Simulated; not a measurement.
# Cu2Se2, r2SCAN: a self-consistent calculation at fixed positions

Program: an electronic-structure code (development build), plane waves with its own PAW datasets. The cell is a known structure type with other elements put in, at an estimated volume. It was generated, and needn't be a real material.

## Input

Lengths are in Å, energies in eV and positions fractional. Keys for the starting density, mixing and convergence are left out.

```yaml
crystal:
  lattice:
    - [5.17391416, 2.58695708, 2.58695708]
    - [2.58695708, 5.17391416, 2.58695708]
    - [2.58695708, 2.58695708, 5.17391416]
  atoms:
    - { symbol: Cu, position: [0.0, 0.0, 0.0], spin: 1.0 }
    - { symbol: Cu, position: [0.5, 0.5, 0.5], spin: 1.0 }
    - { symbol: Se, position: [0.25, 0.25, 0.25] }
    - { symbol: Se, position: [0.75, 0.75, 0.75] }
kpoints:
  mp_grid: { grid: [6, 6, 6], shift: [0.5, 0.5, 0.5] }
magnetization:
  spin_polarized: true
scf:
  occupations: { method: fermi_dirac }
hamiltonian:
  pseudopotentials: { kind: paw }
  xc: r2scan
basis:
  ecutwfc: 500
```

## Result

- Free energy: -24219.1924 eV per cell, -6054.7981 eV per atom (its zero depends on the PAW datasets)
- Energy extrapolated to zero smearing: -24219.1529 eV per cell
- Valence electrons: 70
- k-points at the start of the run: 28
- Spin: collinear, with every site's spin moment under 0.01 μB

Electrons near each atom are the smooth valence density's integral over a sphere (radii in Å: Cu 1.40, Se 1.40). The spheres may overlap, only waves up to 11 Å⁻¹ are summed, and the values aren't ionic charges.

| Atom | Electrons |
|---|---|
| Cu 1 | 18.39 |
| Cu 2 | 18.39 |
| Se 3 | 15.11 |
| Se 4 | 15.11 |

Long-wave Fourier components of the smooth valence density, as the integral over the cell of the density times exp(-iG·r), in electrons:

| h k l | d, Å | Re | Im |
|---|---|---|---|
| 0 1 1 | 2.987 | 7.34 | 0.00 |
| 1 0 1 | 2.987 | 7.34 | 0.00 |
| 1 1 0 | 2.987 | 7.34 | 0.00 |
| 2 2 2 | 2.987 | 7.32 | 0.00 |
| 1 1 2 | 2.587 | 46.6 | 0.00 |
| 1 2 1 | 2.587 | 46.6 | 0.00 |
| 2 1 1 | 2.587 | 46.6 | 0.00 |
| 0 1 -1 | 1.829 | 35.3 | 0.00 |
| 1 0 -1 | 1.829 | 35.3 | 0.00 |
| 2 3 3 | 1.829 | 35.4 | 0.00 |
| 3 2 3 | 1.829 | 35.4 | 0.00 |
| 1 -1 0 | 1.829 | 35.3 | 0.00 |
| 3 3 2 | 1.829 | 35.4 | 0.00 |
| 0 0 2 | 1.560 | 6.36 | 0.00 |

This state isn't known to be the ground state.
